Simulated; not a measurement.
# Se4TiZr, a composed functional: a self-consistent calculation at fixed positions

Program: an electronic-structure code (development build), plane waves with its own PAW datasets. The cell is strained, with displaced atoms. It was generated, and needn't be a real material.

## Input

Lengths are in Å, energies in eV and positions fractional. Keys for the starting density, mixing and convergence are left out.

```yaml
crystal:
  lattice:
    - [6.097024, 0.005438, -0.005947]
    - [0.003271, 3.636089, 0.01116]
    - [-0.006045, 0.018858, 6.173149]
  atoms:
    - { symbol: Se, position: [0.250961, 0.004605, 0.331447], spin: 0.0 }
    - { symbol: Se, position: [0.755928, 0.999169, 0.677178], spin: 0.0 }
    - { symbol: Ti, position: [0.005148, 0.02403, 0.009298], spin: 1.0 }
    - { symbol: Se, position: [0.249414, 0.489015, 0.831272], spin: 0.0 }
    - { symbol: Se, position: [0.751584, 0.503939, 0.171671], spin: 0.0 }
    - { symbol: Zr, position: [0.996068, 0.498493, 0.495233], spin: 0.0 }
kpoints:
  mp_grid: { grid: [2, 3, 2], shift: [0, 0, 0] }
magnetization:
  spin_polarized: true
scf:
  occupations: { method: fermi_dirac, width: 0.0103 }
hamiltonian:
  pseudopotentials: { kind: paw }
  xc:
    exchange: pbe
    correlation: pbe
    exx: { coeff: 0.12, omega: 0.325 }
basis:
  ecutwfc: 420
```

## Result

The hybrid ran on the mesh above. Its free energy and density were then corrected to a 3×5×3 mesh, by adding the change that a PBE run showed between the two meshes.

- Free energy: -28570.5343 eV per cell, -4761.7557 eV per atom (its zero depends on the PAW datasets)
- Valence electrons: 88
- k-points at the start of the run: 8
- Spin: collinear, with every site's spin moment under 0.01 μB

Electrons near each atom are the smooth valence density's integral over a sphere (radii in Å: Se 1.40, Ti 1.40, Zr 1.40). The spheres may overlap, only waves up to 11 Å⁻¹ are summed, and the values aren't ionic charges.

| Atom | Electrons |
|---|---|
| Se 1 | 15.21 |
| Se 2 | 15.19 |
| Ti 3 | 10.92 |
| Se 4 | 15.12 |
| Se 5 | 15.17 |
| Zr 6 | 10.25 |

Long-wave Fourier components of the smooth valence density, as its integral over the cell times exp(-iG·r), in electrons:

| h k l | d, Å | Re | Im |
|---|---|---|---|
| 0 0 1 | 6.173 | 0.95 | -0.64 |
| 1 0 0 | 6.097 | 20.7 | -0.10 |
| 1 0 -1 | 4.342 | 0.99 | 0.26 |
| 1 0 1 | 4.334 | 0.54 | -0.44 |
| 0 1 0 | 3.636 | 1.03 | -2.17 |
| 0 1 1 | 3.141 | -7.21 | -1.03 |
| 1 1 0 | 3.125 | -0.07 | -1.63 |
| 0 1 -1 | 3.125 | -8.24 | -1.36 |
| 1 -1 0 | 3.120 | 2.87 | 0.79 |
| 0 0 2 | 3.087 | -11.2 | 0.41 |
| 2 0 0 | 3.049 | -30.7 | 0.92 |
| 1 1 1 | 2.793 | -25.2 | -0.37 |
| 1 -1 -1 | 2.792 | 48.7 | 1.12 |
| 1 1 -1 | 2.784 | 47.9 | -0.44 |

This state isn't known to be the ground state.
